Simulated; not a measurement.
# Ce2In2S4F2, PBE +U: a self-consistent calculation at fixed positions

Program: an electronic-structure code (development build), plane waves with its own PAW datasets. The cell is a known structure type with other elements put in, at an estimated volume. It was generated, and needn't be a real material.

## Input

Lengths are in Å, energies in eV and positions fractional. Keys for the starting density, mixing and convergence are left out.

```yaml
crystal:
  lattice:
    - [4.072434, 0.0, 0.0]
    - [0.0, 4.067027, 0.0]
    - [0.0, 0.0, 12.966502]
  atoms:
    - { symbol: Ce, position: [0.25, 0.25, 0.0985] }
    - { symbol: Ce, position: [0.75, 0.75, 0.9015] }
    - { symbol: In, position: [0.25, 0.25, 0.608] }
    - { symbol: In, position: [0.75, 0.75, 0.392] }
    - { symbol: S, position: [0.25, 0.25, 0.4077] }
    - { symbol: S, position: [0.75, 0.75, 0.5923] }
    - { symbol: S, position: [0.25, 0.25, 0.796] }
    - { symbol: S, position: [0.75, 0.75, 0.204] }
    - { symbol: F, position: [0.75, 0.25, 0.0] }
    - { symbol: F, position: [0.25, 0.75, 0.0] }
kpoints:
  mp_grid: { grid: [5, 5, 2], shift: [0.0, 0.0, 0.0] }
magnetization:
  spin_polarized: false
scf:
  occupations: { method: fermi_dirac }
hamiltonian:
  pseudopotentials: { kind: paw }
  xc: pbe
  hubbard:
    projectors: all-electron-ortho-atomic
    sites: [{ species: Ce, l: f, u_eff: 5.67 }]
basis:
  ecutwfc: 420
```

## Result

- Free energy: -29578.5987 eV per cell, -2957.8599 eV per atom (its zero depends on the PAW datasets)
- Energy extrapolated to zero smearing: -29578.4709 eV per cell
- Valence electrons: 88
- k-points at the start of the run: 18
- Spin: not polarised

Electrons near each atom are the smooth valence density's integral over a sphere (radii in Å: Ce 1.40, In 1.40, S 1.32, F 0.96). The spheres may overlap, only waves up to 11 Å⁻¹ are summed, and the values aren't ionic charges.

| Atom | Electrons |
|---|---|
| Ce 1 | 9.36 |
| Ce 2 | 9.36 |
| In 3 | 11.37 |
| In 4 | 11.37 |
| S 5 | 5.25 |
| S 6 | 5.25 |
| S 7 | 5.34 |
| S 8 | 5.34 |
| F 9 | 6.79 |
| F 10 | 6.79 |

Eigenvalues of the Hubbard occupation matrices (for one spin):

- Ce 1 4f: 0.00 0.00 0.01 0.01 0.01 0.01 0.69
- Ce 2 4f: 0.00 0.00 0.01 0.01 0.01 0.01 0.69

Long-wave Fourier components of the smooth valence density, as its integral over the cell times exp(-iG·r), in electrons:

| h k l | d, Å | Re | Im |
|---|---|---|---|
| 0 0 1 | 12.966 | 6.23 | 0.00 |
| 0 0 2 | 6.483 | 19.6 | 0.00 |
| 0 0 3 | 4.322 | 11.9 | 0.00 |
| 1 0 1 | 3.885 | 6.93 | 0.00 |
| 1 0 -1 | 3.885 | -6.93 | 0.00 |
| 0 1 1 | 3.881 | 6.95 | 0.00 |
| 0 1 -1 | 3.881 | -6.95 | 0.00 |
| 1 0 2 | 3.449 | -17.5 | 0.00 |
| 1 0 -2 | 3.449 | 17.5 | 0.00 |
| 0 1 2 | 3.445 | -17.5 | 0.00 |
| 0 1 -2 | 3.445 | 17.5 | 0.00 |
| 0 0 4 | 3.242 | -13.3 | 0.00 |
| 1 0 3 | 2.964 | -3.98 | 0.00 |
| 1 0 -3 | 2.964 | 3.98 | 0.00 |

This state isn't known to be the ground state.
